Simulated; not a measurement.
# Ca2Sn2O6, revPBE: a self-consistent calculation at fixed positions

Program: an electronic-structure code (development build), plane waves with its own PAW datasets. The cell is strained, with displaced atoms. It was generated, and needn't be a real material.

## Input

Lengths are in Å, energies in eV and positions fractional. Keys for the starting density, mixing and convergence are left out.

```yaml
crystal:
  lattice:
    - [2.577679, -1.906453, -4.552213]
    - [0.177916, 2.973204, -4.333835]
    - [3.408327, 2.033534, 4.403358]
  atoms:
    - { symbol: Ca, position: [0.329171, 0.367027, 0.094462] }
    - { symbol: Ca, position: [0.583166, 0.674666, 0.853374] }
    - { symbol: Sn, position: [0.136321, 0.198538, 0.447096] }
    - { symbol: Sn, position: [0.814153, 0.879803, 0.485448] }
    - { symbol: O, position: [0.505908, 0.019476, 0.694985] }
    - { symbol: O, position: [0.186532, 0.557786, 0.714435] }
    - { symbol: O, position: [0.972945, 0.216539, 0.731802] }
    - { symbol: O, position: [0.470131, 0.023906, 0.29021] }
    - { symbol: O, position: [0.822128, 0.413725, 0.31166] }
    - { symbol: O, position: [0.041153, 0.788662, 0.291063] }
kpoints:
  mp_grid: { grid: [4, 4, 4], shift: [0.0, 0.0, 0.0] }
magnetization:
  spin_polarized: false
scf:
  occupations: { method: fermi_dirac, width: 0.0204 }
  lower_state_search: "off"
hamiltonian:
  pseudopotentials: { kind: paw }
  xc: revpbe
basis:
  ecutwfc: 420
```

## Result

- Free energy: -19111.5292 eV per cell, -1911.1529 eV per atom (its zero depends on the PAW datasets)
- Energy extrapolated to zero smearing: -19111.5292 eV per cell
- Valence electrons: 84
- k-points at the start of the run: 36
- Spin: not polarised

Electrons near each atom are the smooth valence density's integral over a sphere (radii in Å: Ca 1.40, Sn 1.40, O 0.95). The spheres may overlap, only waves up to 11 Å⁻¹ are summed, and the values aren't ionic charges.

| Atom | Electrons |
|---|---|
| Ca 1 | 8.68 |
| Ca 2 | 8.61 |
| Sn 3 | 14.19 |
| Sn 4 | 13.63 |
| O 5 | 5.81 |
| O 6 | 5.78 |
| O 7 | 5.72 |
| O 8 | 6.04 |
| O 9 | 6.11 |
| O 10 | 5.83 |

Long-wave Fourier components of the smooth valence density, as its integral over the cell times exp(-iG·r), in electrons:

| h k l | d, Å | Re | Im |
|---|---|---|---|
| 0 0 1 | 5.136 | -19.0 | -2.30 |
| 1 0 0 | 4.568 | 5.50 | -2.51 |
| 0 1 0 | 4.453 | 6.11 | -4.04 |
| 1 1 -1 | 4.421 | 2.53 | -2.11 |
| 1 0 -1 | 4.156 | -14.7 | 0.00 |
| 1 1 0 | 4.062 | -16.8 | 0.80 |
| 0 1 -1 | 3.809 | -11.6 | 4.15 |
| 0 1 1 | 3.046 | -17.4 | -0.54 |
| 1 0 1 | 2.965 | -14.6 | -8.48 |
| 1 1 -2 | 2.917 | -18.5 | 4.56 |
| 2 1 -1 | 2.782 | 13.9 | 0.98 |
| 1 -1 0 | 2.711 | 8.16 | 8.74 |
| 1 0 -2 | 2.638 | 10.9 | -2.33 |
| 1 2 -1 | 2.623 | 15.1 | -11.1 |

This state isn't known to be the ground state.
